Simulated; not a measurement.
# Mn2VGa, PBE: a self-consistent calculation at fixed positions

Program: an electronic-structure code (development build), plane waves with its own PAW datasets. The cell is a slab in vacuum. It was generated, and needn't be a real material.

## Input

Lengths are in Å, energies in eV and positions fractional. Keys for the starting density, mixing and convergence are left out.

```yaml
crystal:
  lattice:
    - [4.344083, 0.0, 0.0]
    - [2.0351, 3.677283, 0.0]
    - [0.0, 0.0, 15.727439]
  atoms:
    - { symbol: Mn, position: [0.327433, 0.400966, 0.086636] }
    - { symbol: Mn, position: [0.044824, 0.059108, 0.185144] }
    - { symbol: V, position: [0.69921, 0.711977, 0.158978] }
    - { symbol: Ga, position: [0.058607, 0.968679, 0.031015] }
kpoints:
  mp_grid: { grid: [5, 5, 1], shift: [0.0, 0.0, 0.0] }
magnetization:
  spin_polarized: false
scf:
  occupations: { method: fermi_dirac }
  lower_state_search: "off"
hamiltonian:
  pseudopotentials: { kind: paw }
  xc: pbe
basis:
  ecutwfc: 420
```

## Result

- Free energy: -14486.8090 eV per cell, -3621.7023 eV per atom (its zero depends on the PAW datasets)
- Energy extrapolated to zero smearing: -14486.6347 eV per cell
- Valence electrons: 56
- k-points at the start of the run: 13
- Spin: not polarised

Electrons near each atom are the smooth valence density's integral over a sphere (radii in Å: Mn 1.40, V 1.40, Ga 1.40). The spheres may overlap, only waves up to 11 Å⁻¹ are summed, and the values aren't ionic charges.

| Atom | Electrons |
|---|---|
| Mn 1 | 14.37 |
| Mn 2 | 14.40 |
| V 3 | 12.02 |
| Ga 4 | 12.04 |

Long-wave Fourier components of the smooth valence density, as the integral over the cell of the density times exp(-iG·r), in electrons:

| h k l | d, Å | Re | Im |
|---|---|---|---|
| 0 0 1 | 15.727 | 37.9 | -34.4 |
| 0 0 2 | 7.864 | 3.16 | -38.3 |
| 0 0 3 | 5.242 | -14.7 | -16.5 |
| 0 0 4 | 3.932 | -6.92 | 2.31 |
| 1 0 0 | 3.801 | 12.2 | -8.26 |
| 1 0 1 | 3.695 | 5.91 | -15.5 |
| 1 0 -1 | 3.695 | 8.91 | -2.04 |
| 1 1 0 | 3.679 | 9.44 | -2.19 |
| 0 1 0 | 3.677 | 8.78 | 0.21 |
| 1 1 1 | 3.582 | 2.68 | -0.21 |
| 1 1 -1 | 3.582 | 12.4 | 5.39 |
| 0 1 1 | 3.581 | 5.20 | -5.38 |
| 0 1 -1 | 3.581 | 3.89 | 4.43 |
| 1 0 2 | 3.422 | -4.74 | -13.3 |

This state isn't known to be the ground state. Spin polarisation was switched off, and a magnetic state may lie much lower.
